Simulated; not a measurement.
# CH3, a composed functional: a self-consistent calculation at fixed positions

Program: an electronic-structure code (development build), plane waves with its own PAW datasets. The system is an isolated atom, molecule or cluster in a periodic box.

## Input

Lengths are in Å, energies in eV and positions fractional. Keys for the starting density, mixing and convergence are left out.

```yaml
crystal:
  lattice:
    - [10.570441, 0.0, 0.0]
    - [0.0, 9.331734, 0.0]
    - [0.0, 0.0, 10.331974]
  atoms:
    - { symbol: C, position: [0.497220184, 0.482476759, 0.49464582], spin: 1.0 }
    - { symbol: H, position: [0.42216051, 0.457988718, 0.572634704], spin: 0.0 }
    - { symbol: H, position: [0.452116942, 0.542011282, 0.427365296], spin: 0.0 }
    - { symbol: H, position: [0.57783949, 0.529947387, 0.534709612], spin: 0.0 }
kpoints:
  mp_grid: { grid: [1, 1, 1], shift: [0, 0, 0] }
magnetization:
  spin_polarized: true
scf:
  occupations: { method: fermi_dirac, width: 0.0278 }
hamiltonian:
  pseudopotentials: { kind: paw }
  xc: { preset: r2scan0, exx: 0.147 }
basis:
  ecutwfc: 500
```

## Result

- Free energy: -297.8764 eV per cell, -74.4691 eV per atom (its zero depends on the PAW datasets)
- Valence electrons: 7
- k-points at the start of the run: 1
- Spin: collinear
- Total spin moment of the cell: about 1.0 μB

Electrons near each atom are the smooth valence density's integral over a sphere (radii in Å: C 1.06, H 0.66). The spheres may overlap, only waves up to 11 Å⁻¹ are summed, and the values aren't ionic charges. The spin moments are the program's own, from other spheres that don't overlap.

| Atom | Electrons | Spin moment, μB |
|---|---|---|
| C 1 | 4.26 | 0.15 |
| H 2 | 0.80 | -0.01 |
| H 3 | 0.98 | 0.00 |
| H 4 | 0.93 | 0.00 |

Long-wave Fourier components of the smooth valence density, as its integral over the cell times exp(-iG·r), in electrons:

| h k l | d, Å | Re | Im |
|---|---|---|---|
| 1 0 0 | 10.570 | -6.47 | -0.34 |
| 0 0 1 | 10.332 | -6.49 | 0.06 |
| 0 1 0 | 9.332 | -6.52 | -0.30 |
| 1 0 1 | 7.389 | 5.99 | 0.26 |
| 1 0 -1 | 7.389 | 6.02 | 0.28 |
| 1 1 0 | 6.996 | 5.91 | 0.58 |
| 1 -1 0 | 6.996 | 6.14 | 0.03 |
| 0 1 1 | 6.925 | 6.19 | 0.22 |
| 0 1 -1 | 6.925 | 5.91 | 0.33 |
| 1 1 1 | 5.793 | -5.61 | -0.57 |
| 1 1 -1 | 5.793 | -5.39 | -0.44 |
| 1 -1 1 | 5.793 | -5.57 | 0.11 |
| 1 -1 -1 | 5.793 | -5.86 | -0.08 |
| 2 0 0 | 5.285 | 5.10 | 0.58 |

This state isn't known to be the ground state.
